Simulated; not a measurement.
# Si4Tm2, PBE: a self-consistent calculation at fixed positions

Program: an electronic-structure code (development build), plane waves with its own PAW datasets. The cell matches entry 4344491 of the Crystallography Open Database, at 1.035 times its volume per atom.

## Input

Lengths are in Å, energies in eV and positions fractional. Keys for the starting density, mixing and convergence are left out.

```yaml
crystal:
  lattice:
    - [1.90694407, 3.30292829, 0.0]
    - [-1.90694407, 3.30292829, 4.11738056]
    - [3.81388813, 0.0, 4.11738056]
  atoms:
    - { symbol: Si, position: [0.25, 0.4167, 0.0833] }
    - { symbol: Si, position: [0.75, 0.9167, 0.5833] }
    - { symbol: Si, position: [0.24995, 0.08335, 0.41665] }
    - { symbol: Si, position: [0.74995, 0.58335, 0.91665] }
    - { symbol: Tm, position: [0.0, 0.0, 0.0] }
    - { symbol: Tm, position: [0.5, 0.5, 0.5] }
kpoints:
  mp_grid: { grid: [5, 4, 4], shift: [0.0, 0.5, 0.5] }
magnetization:
  spin_polarized: true
scf:
  occupations: { method: fermi_dirac }
hamiltonian:
  pseudopotentials: { kind: paw }
  xc: pbe
basis:
  ecutwfc: 420
```

## Result

- Free energy: -28368.9775 eV per cell, -4728.1629 eV per atom (its zero depends on the PAW datasets)
- Energy extrapolated to zero smearing: -28368.7780 eV per cell
- Valence electrons: 62
- k-points at the start of the run: 40 (the crystal's symmetry wasn't imposed)
- Spin: collinear
- Total spin moment of the cell: about 0.0 μB

Electrons near each atom are the smooth valence density's integral over a sphere (radii in Å: Si 1.40, Tm 1.40). The spheres may overlap, only waves up to 11 Å⁻¹ are summed, and the values aren't ionic charges. The spin moments are the program's own, from other spheres that don't overlap.

| Atom | Electrons | Spin moment, μB |
|---|---|---|
| Si 1 | 3.97 | 0.00 |
| Si 2 | 3.97 | 0.00 |
| Si 3 | 3.97 | 0.00 |
| Si 4 | 3.97 | 0.00 |
| Tm 5 | 20.98 | -1.25 |
| Tm 6 | 20.98 | 1.25 |

Long-wave Fourier components of the smooth valence density, as its integral over the cell times exp(-iG·r), in electrons:

| h k l | d, Å | Re | Im |
|---|---|---|---|
| 0 1 1 | 4.117 | 28.5 | 0.00 |
| 1 1 0 | 3.303 | 30.4 | 0.00 |
| 1 0 1 | 3.303 | 30.4 | 0.00 |
| 0 1 -1 | 3.303 | 30.4 | 0.00 |
| 1 0 -1 | 2.576 | 29.8 | 0.00 |
| 1 2 1 | 2.576 | 29.8 | 0.00 |
| 1 -1 0 | 2.576 | 29.8 | 0.00 |
| 0 2 0 | 2.576 | 29.8 | 0.00 |
| 1 1 2 | 2.576 | 29.8 | 0.00 |
| 0 0 2 | 2.576 | 29.8 | 0.00 |
| 0 2 2 | 2.059 | 24.2 | 0.00 |
| 2 1 1 | 1.907 | 21.8 | 0.00 |
| 1 2 -1 | 1.907 | 21.8 | 0.00 |
| 1 -1 2 | 1.907 | 21.8 | 0.00 |

This state isn't known to be the ground state. An open f shell has many self-consistent states, and a run often ends in a higher one.
